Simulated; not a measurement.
# O6PtMn, r2SCANh: a self-consistent calculation at fixed positions

Program: an electronic-structure code (development build), plane waves with its own PAW datasets. The cell is a known structure type with other elements put in, at an estimated volume. It was generated, and needn't be a real material.

## Input

Lengths are in Å, energies in eV and positions fractional. Keys for the starting density, mixing and convergence are left out.

```yaml
crystal:
  lattice:
    - [4.676431, 0.0, 0.0]
    - [-2.338215, 4.049908, 0.0]
    - [0.0, -2.699936, 4.357928]
  atoms:
    - { symbol: O, position: [0.239, 0.888, 0.76] }
    - { symbol: O, position: [0.872, 0.111, 0.76] }
    - { symbol: O, position: [0.649, 0.521, 0.76] }
    - { symbol: O, position: [0.761, 0.112, 0.24] }
    - { symbol: O, position: [0.128, 0.889, 0.24] }
    - { symbol: O, position: [0.351, 0.479, 0.24] }
    - { symbol: Pt, position: [0.0, 0.0, 0.0] }
    - { symbol: Mn, position: [0.5, 0.0, 0.5] }
kpoints:
  mp_grid: { grid: [3, 3, 3], shift: [0, 0, 0] }
magnetization:
  spin_polarized: false
scf:
  occupations: { method: cold, width: 0.112 }
hamiltonian:
  pseudopotentials: { kind: paw }
  xc: r2scanh
basis:
  ecutwfc: 500
```

## Result

The hybrid ran on the mesh above. Its free energy and density were then corrected to a 5×5×4 mesh, by adding the change that an r2SCAN run showed between the two meshes.

- Free energy: -19831.5701 eV per cell, -2478.9463 eV per atom (its zero depends on the PAW datasets)
- Valence electrons: 69
- k-points at the start of the run: 6
- Spin: not polarised

Electrons near each atom are the smooth valence density's integral over a sphere (radii in Å: O 0.95, Pt 1.40, Mn 1.40). The spheres may overlap, only waves up to 11 Å⁻¹ are summed, and the values aren't ionic charges.

| Atom | Electrons |
|---|---|
| O 1 | 5.82 |
| O 2 | 5.83 |
| O 3 | 5.82 |
| O 4 | 5.82 |
| O 5 | 5.83 |
| O 6 | 5.82 |
| Pt 7 | 20.19 |
| Mn 8 | 15.89 |

Long-wave Fourier components of the smooth valence density, as its integral over the cell times exp(-iG·r), in electrons:

| h k l | d, Å | Re | Im |
|---|---|---|---|
| 0 0 1 | 4.358 | 3.28 | 0.00 |
| 0 1 -1 | 3.869 | 2.71 | 0.00 |
| 1 0 0 | 3.869 | 2.71 | 0.00 |
| 1 -1 0 | 3.869 | 2.71 | 0.00 |
| 1 0 -1 | 3.443 | 27.5 | 0.00 |
| 0 1 0 | 3.443 | 27.5 | 0.00 |
| 1 -1 1 | 3.443 | 27.5 | 0.00 |
| 0 1 -2 | 2.543 | 13.9 | 0.00 |
| 1 0 1 | 2.543 | 13.9 | 0.00 |
| 1 -1 -1 | 2.543 | 13.9 | 0.00 |
| 1 1 -1 | 2.338 | 6.73 | 0.00 |
| 1 -2 1 | 2.338 | 6.73 | 0.00 |
| 2 -1 0 | 2.338 | 6.73 | 0.00 |
| 1 0 -2 | 2.197 | -1.44 | 0.00 |

This state isn't known to be the ground state.
